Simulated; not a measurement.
# Li2Se, a composed functional: a self-consistent calculation at fixed positions

Program: an electronic-structure code (development build), plane waves with its own PAW datasets. The cell is a known structure type with other elements put in, at an estimated volume. It was generated, and needn't be a real material.

## Input

Lengths are in Å, energies in eV and positions fractional. Keys for the starting density, mixing and convergence are left out.

```yaml
crystal:
  lattice:
    - [0.0, 2.982409, 2.982409]
    - [2.982409, 0.0, 2.982409]
    - [2.982409, 2.982409, 0.0]
  atoms:
    - { symbol: Li, position: [0.25, 0.25, 0.25] }
    - { symbol: Li, position: [0.75, 0.75, 0.75] }
    - { symbol: Se, position: [0.0, 0.0, 0.0] }
kpoints:
  mp_grid: { grid: [5, 5, 5], shift: [0.0, 0.0, 0.0] }
magnetization:
  spin_polarized: false
scf:
  occupations: { method: fermi_dirac, width: 0.0102 }
  lower_state_search: "off"
hamiltonian:
  pseudopotentials: { kind: paw }
  xc: { exchange: b88, correlation: pbe }
basis:
  ecutwfc: 420
```

## Result

- Free energy: -5894.1345 eV per cell, -1964.7115 eV per atom (its zero depends on the PAW datasets)
- Energy extrapolated to zero smearing: -5894.1345 eV per cell
- Valence electrons: 22
- k-points at the start of the run: 10
- Spin: not polarised

Electrons near each atom are the smooth valence density's integral over a sphere (radii in Å: Li 1.40, Se 1.40). The spheres may overlap, only waves up to 11 Å⁻¹ are summed, and the values aren't ionic charges.

| Atom | Electrons |
|---|---|
| Li 1 | 2.82 |
| Li 2 | 2.82 |
| Se 3 | 15.22 |

Long-wave Fourier components of the smooth valence density, as its integral over the cell times exp(-iG·r), in electrons:

| h k l | d, Å | Re | Im |
|---|---|---|---|
| 0 0 1 | 3.444 | 11.9 | 0.00 |
| 0 1 0 | 3.444 | 11.9 | 0.00 |
| 1 0 0 | 3.444 | 11.9 | 0.00 |
| 1 1 1 | 3.444 | 11.9 | 0.00 |
| 0 1 1 | 2.982 | 7.23 | 0.00 |
| 1 0 1 | 2.982 | 7.23 | 0.00 |
| 1 1 0 | 2.982 | 7.23 | 0.00 |
| 0 1 -1 | 2.109 | 11.2 | 0.00 |
| 1 0 -1 | 2.109 | 11.2 | 0.00 |
| 1 1 2 | 2.109 | 11.2 | 0.00 |
| 1 2 1 | 2.109 | 11.2 | 0.00 |
| 1 -1 0 | 2.109 | 11.2 | 0.00 |
| 2 1 1 | 2.109 | 11.2 | 0.00 |
| 1 1 -1 | 1.798 | 6.88 | 0.00 |

This state isn't known to be the ground state.
